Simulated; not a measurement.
# SrCd2S2, PBE: a self-consistent calculation at fixed positions

Program: an electronic-structure code (development build), plane waves with its own PAW datasets. The cell is a known structure type with other elements put in, at an estimated volume. It was generated, and needn't be a real material.

## Input

Lengths are in Å, energies in eV and positions fractional. Keys for the starting density, mixing and convergence are left out.

```yaml
crystal:
  lattice:
    - [2.255526, 3.906682, 0.0]
    - [-2.255526, 3.906682, 0.0]
    - [0.0, 0.0, 7.493193]
  atoms:
    - { symbol: Sr, position: [0.0, 0.0, 0.0] }
    - { symbol: Cd, position: [0.3333, 0.3334, 0.6308] }
    - { symbol: Cd, position: [0.6667, 0.6666, 0.3692] }
    - { symbol: S, position: [0.3333, 0.3334, 0.2508] }
    - { symbol: S, position: [0.6667, 0.6666, 0.7492] }
kpoints:
  mp_grid: { grid: [5, 5, 3], shift: [0.0, 0.0, 0.0] }
magnetization:
  spin_polarized: false
scf:
  occupations: { method: fermi_dirac, width: 0.0486 }
  lower_state_search: "off"
hamiltonian:
  pseudopotentials: { kind: paw }
  xc: pbe
basis:
  ecutwfc: 420
```

## Result

- Free energy: -21860.5069 eV per cell, -4372.1014 eV per atom (its zero depends on the PAW datasets)
- Energy extrapolated to zero smearing: -21860.4938 eV per cell
- Valence electrons: 62
- k-points at the start of the run: 24
- Spin: not polarised

Electrons near each atom are the smooth valence density's integral over a sphere (radii in Å: Sr 1.40, Cd 1.40, S 1.32). The spheres may overlap, only waves up to 11 Å⁻¹ are summed, and the values aren't ionic charges.

| Atom | Electrons |
|---|---|
| Sr 1 | 7.97 |
| Cd 2 | 18.66 |
| Cd 3 | 18.66 |
| S 4 | 5.25 |
| S 5 | 5.25 |

Long-wave Fourier components of the smooth valence density, as its integral over the cell times exp(-iG·r), in electrons:

| h k l | d, Å | Re | Im |
|---|---|---|---|
| 0 0 1 | 7.493 | -16.9 | 0.00 |
| 0 1 0 | 3.907 | -13.4 | 0.00 |
| 1 0 0 | 3.907 | -13.3 | 0.00 |
| 1 1 0 | 3.907 | -13.3 | 0.00 |
| 0 0 2 | 3.747 | -3.70 | 0.00 |
| 0 1 1 | 3.464 | 28.2 | 0.00 |
| 0 1 -1 | 3.464 | 2.43 | 0.00 |
| 1 0 1 | 3.464 | 28.2 | 0.00 |
| 1 0 -1 | 3.464 | 2.41 | 0.00 |
| 1 1 1 | 3.464 | 2.41 | 0.00 |
| 1 1 -1 | 3.464 | 28.2 | 0.00 |
| 0 1 2 | 2.704 | -14.4 | 0.00 |
| 0 1 -2 | 2.704 | 28.7 | 0.00 |
| 1 0 2 | 2.704 | -14.4 | 0.00 |

This state isn't known to be the ground state.
